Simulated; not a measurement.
# BeBi2EuO4, r2SCAN +U: a self-consistent calculation at fixed positions

Program: an electronic-structure code (development build), plane waves with its own PAW datasets. The cell is a known structure type with other elements put in, at an estimated volume. It was generated, and needn't be a real material.

## Input

Lengths are in Å, energies in eV and positions fractional. Keys for the starting density, mixing and convergence are left out.

```yaml
crystal:
  lattice:
    - [3.72412183, 0.0, 0.0]
    - [0.0, 3.72412183, 0.0]
    - [0.0, 0.0, 8.76235886]
  atoms:
    - { symbol: Be, position: [0.0, 0.0, 0.5], spin: 0.6 }
    - { symbol: Bi, position: [0.5, 0.5, 0.7257], spin: 0.6 }
    - { symbol: Bi, position: [0.5, 0.5, 0.2743], spin: 0.6 }
    - { symbol: Eu, position: [0.0, 0.0, 0.0], spin: -0.07 }
    - { symbol: O, position: [0.5, 0.0, 0.847], spin: 0.6 }
    - { symbol: O, position: [0.0, 0.5, 0.847], spin: 0.6 }
    - { symbol: O, position: [0.5, 0.0, 0.153], spin: 0.6 }
    - { symbol: O, position: [0.0, 0.5, 0.153], spin: 0.6 }
kpoints:
  mp_grid: { grid: [5, 5, 2], shift: [0.5, 0.5, 0.0] }
magnetization:
  spin_polarized: true
scf:
  occupations: { method: fermi_dirac }
hamiltonian:
  pseudopotentials: { kind: paw }
  xc: r2scan
  hubbard:
    projectors: all-electron-ortho-atomic
    sites: [{ species: Eu, l: f, u_eff: 5.02 }]
basis:
  ecutwfc: 500
```

## Result

- Free energy: -35968.3292 eV per cell, -4496.0411 eV per atom (its zero depends on the PAW datasets)
- Valence electrons: 73
- Spin: collinear
- Total spin moment of the cell: about -6.1 μB

Electrons near each atom are the smooth valence density's integral over a sphere (radii in Å: Be 1.31, Bi 1.40, Eu 1.40, O 0.95). The spheres may overlap, only waves up to 11 Å⁻¹ are summed, and the values aren't ionic charges. The spin moments are the program's own, from other spheres that don't overlap.

| Atom | Electrons | Spin moment, μB |
|---|---|---|
| Be 1 | 1.23 | -0.01 |
| Bi 2 | 12.93 | 0.00 |
| Bi 3 | 12.93 | 0.00 |
| Eu 4 | 14.98 | -5.90 |
| O 5 | 5.84 | 0.02 |
| O 6 | 5.84 | 0.02 |
| O 7 | 5.84 | 0.02 |
| O 8 | 5.84 | 0.02 |

Eigenvalues of the Hubbard occupation matrices (spin up; spin down):

- Eu 4 4f: 0.00 0.01 0.01 0.01 0.01 0.01 0.03; 0.08 1.00 1.00 1.00 1.00 1.00 1.00

Long-wave Fourier components of the smooth valence density, as its integral over the cell times exp(-iG·r), in electrons:

| h k l | d, Å | Re | Im |
|---|---|---|---|
| 0 0 1 | 8.762 | 23.1 | 0.00 |
| 0 0 2 | 4.381 | -13.9 | 0.00 |
| 0 1 0 | 3.724 | -6.85 | 0.00 |
| 1 0 0 | 3.724 | -6.85 | 0.00 |
| 0 1 1 | 3.427 | 13.0 | 0.00 |
| 0 1 -1 | 3.427 | 13.0 | 0.00 |
| 1 0 1 | 3.427 | 13.0 | 0.00 |
| 1 0 -1 | 3.427 | 13.0 | 0.00 |
| 0 0 3 | 2.921 | -1.58 | 0.00 |
| 0 1 2 | 2.837 | 23.6 | 0.00 |
| 0 1 -2 | 2.837 | 23.6 | 0.00 |
| 1 0 2 | 2.837 | 23.6 | 0.00 |
| 1 0 -2 | 2.837 | 23.6 | 0.00 |
| 1 1 0 | 2.633 | 5.48 | 0.00 |

This state isn't known to be the ground state.
